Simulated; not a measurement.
# Ge2Mn2O7, PBE: a self-consistent calculation at fixed positions

Program: an electronic-structure code (development build), plane waves with its own PAW datasets. The cell is a known structure type with other elements put in, then strained and with its atoms displaced. It was generated, and needn't be a real material.

## Input

Lengths are in Å, energies in eV and positions fractional. Keys for the starting density, mixing and convergence are left out.

```yaml
crystal:
  lattice:
    - [3.259592, 4.195676, -0.042428]
    - [3.343921, -4.26064, 0.02933]
    - [1.044084, 0.028192, -4.540058]
  atoms:
    - { symbol: Ge, position: [0.746892, 0.768324, 0.406374], spin: 0.0 }
    - { symbol: Ge, position: [0.212932, 0.249629, 0.603441], spin: 0.0 }
    - { symbol: Mn, position: [0.69111, 0.325165, 0.996304], spin: 4.5 }
    - { symbol: Mn, position: [0.292596, 0.685796, 0.030622], spin: 4.5 }
    - { symbol: O, position: [0.597678, 0.591636, 0.721435], spin: 0.0 }
    - { symbol: O, position: [0.369503, 0.395287, 0.279372], spin: 0.0 }
    - { symbol: O, position: [0.988462, 0.015973, 0.521587], spin: 0.0 }
    - { symbol: O, position: [0.609723, 0.916659, 0.214553], spin: 0.0 }
    - { symbol: O, position: [0.067022, 0.390207, 0.792023], spin: 0.0 }
    - { symbol: O, position: [0.38598, 0.098014, 0.783331], spin: 0.0 }
    - { symbol: O, position: [0.94975, 0.615991, 0.205927], spin: 0.0 }
kpoints:
  mp_grid: { grid: [4, 4, 4], shift: [0.5, 0.0, 0.0] }
magnetization:
  spin_polarized: true
scf:
  occupations: { method: fermi_dirac, width: 0.0564 }
hamiltonian:
  pseudopotentials: { kind: paw }
  xc: pbe
basis:
  ecutwfc: 420
```

## Result

- Free energy: -20353.5019 eV per cell, -1850.3184 eV per atom (its zero depends on the PAW datasets)
- Energy extrapolated to zero smearing: -20353.4853 eV per cell
- Valence electrons: 100
- k-points at the start of the run: 32
- Spin: collinear
- Total spin moment of the cell: about 8.0 μB

Electrons near each atom are the smooth valence density's integral over a sphere (radii in Å: Ge 1.40, Mn 1.40, O 0.95). The spheres may overlap, only waves up to 11 Å⁻¹ are summed, and the values aren't ionic charges. The spin moments are the program's own, from other spheres that don't overlap.

| Atom | Electrons | Spin moment, μB |
|---|---|---|
| Ge 1 | 16.41 | 0.01 |
| Ge 2 | 17.62 | 0.00 |
| Mn 3 | 14.20 | 3.50 |
| Mn 4 | 14.53 | 3.10 |
| O 5 | 5.89 | 0.02 |
| O 6 | 5.91 | 0.02 |
| O 7 | 5.93 | -0.02 |
| O 8 | 5.98 | 0.02 |
| O 9 | 6.05 | 0.03 |
| O 10 | 5.81 | -0.03 |
| O 11 | 5.81 | 0.05 |

Long-wave Fourier components of the smooth valence density, as its integral over the cell times exp(-iG·r), in electrons:

| h k l | d, Å | Re | Im |
|---|---|---|---|
| 0 1 0 | 5.177 | -11.9 | -0.95 |
| 1 0 0 | 5.062 | -6.27 | -1.23 |
| 0 0 1 | 4.537 | 3.72 | -0.64 |
| 1 -1 0 | 4.227 | 12.0 | 4.09 |
| 1 0 1 | 3.748 | 1.34 | 0.97 |
| 0 1 1 | 3.746 | 6.02 | 0.56 |
| 1 1 0 | 3.216 | -9.64 | 0.13 |
| 0 1 -1 | 3.154 | -32.1 | 0.30 |
| 1 -1 1 | 3.119 | -35.9 | -1.93 |
| 1 0 -1 | 3.101 | -22.5 | -2.85 |
| 1 -1 -1 | 3.067 | -40.4 | -8.28 |
| 1 1 1 | 2.958 | 40.5 | 1.12 |
| 1 -2 0 | 2.603 | 14.8 | 3.32 |
| 0 2 0 | 2.588 | -17.8 | 1.89 |

This state isn't known to be the ground state.
